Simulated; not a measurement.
# Rh3Pa, r2SCAN: a self-consistent calculation at fixed positions

Program: an electronic-structure code (development build), plane waves with its own PAW datasets. The cell is a known structure type with other elements put in, then strained and with its atoms displaced. It was generated, and needn't be a real material.

## Input

Lengths are in Å, energies in eV and positions fractional. Keys for the starting density, mixing and convergence are left out.

```yaml
crystal:
  lattice:
    - [4.031252, -0.005723, 0.007396]
    - [-0.005723, 4.050679, 0.008137]
    - [0.007396, 0.008137, 4.040135]
  atoms:
    - { symbol: Rh, position: [0.069131, 0.537433, 0.470334] }
    - { symbol: Rh, position: [0.537928, 0.985307, 0.462069] }
    - { symbol: Rh, position: [0.54795, 0.444855, 0.025649] }
    - { symbol: Pa, position: [0.04295, 0.016436, 0.996359] }
kpoints:
  mp_grid: { grid: [5, 5, 5], shift: [0.0, 0.0, 0.5] }
magnetization:
  spin_polarized: false
scf:
  occupations: { method: fermi_dirac }
  lower_state_search: "off"
hamiltonian:
  pseudopotentials: { kind: paw }
  xc: r2scan
basis:
  ecutwfc: 500
```

## Result

- Free energy: -32906.4142 eV per cell, -8226.6036 eV per atom (its zero depends on the PAW datasets)
- Energy extrapolated to zero smearing: -32906.3498 eV per cell
- Valence electrons: 64
- k-points at the start of the run: 63
- Spin: not polarised

Electrons near each atom are the smooth valence density's integral over a sphere (radii in Å: Rh 1.40, Pa 1.40). The spheres may overlap, only waves up to 11 Å⁻¹ are summed, and the values aren't ionic charges.

| Atom | Electrons |
|---|---|
| Rh 1 | 16.49 |
| Rh 2 | 16.53 |
| Rh 3 | 16.56 |
| Pa 4 | 9.99 |

Long-wave Fourier components of the smooth valence density, as its integral over the cell times exp(-iG·r), in electrons:

| h k l | d, Å | Re | Im |
|---|---|---|---|
| 0 1 0 | 4.051 | -4.84 | -0.95 |
| 0 0 1 | 4.040 | -5.48 | -7.47 |
| 1 0 0 | 4.031 | -6.41 | -0.44 |
| 0 1 1 | 2.866 | -5.33 | -6.20 |
| 1 -1 0 | 2.861 | -7.45 | -1.58 |
| 1 0 1 | 2.859 | -4.80 | 6.05 |
| 0 1 -1 | 2.855 | -5.57 | -8.26 |
| 1 1 0 | 2.853 | -4.02 | 6.82 |
| 1 0 -1 | 2.848 | -5.36 | 1.51 |
| 1 1 1 | 2.337 | 26.2 | -4.91 |
| 1 -1 -1 | 2.335 | 24.5 | -11.9 |
| 1 -1 1 | 2.335 | 24.8 | -7.21 |
| 1 1 -1 | 2.325 | 23.4 | -8.59 |
| 0 2 0 | 2.025 | 19.5 | 2.18 |

This state isn't known to be the ground state.
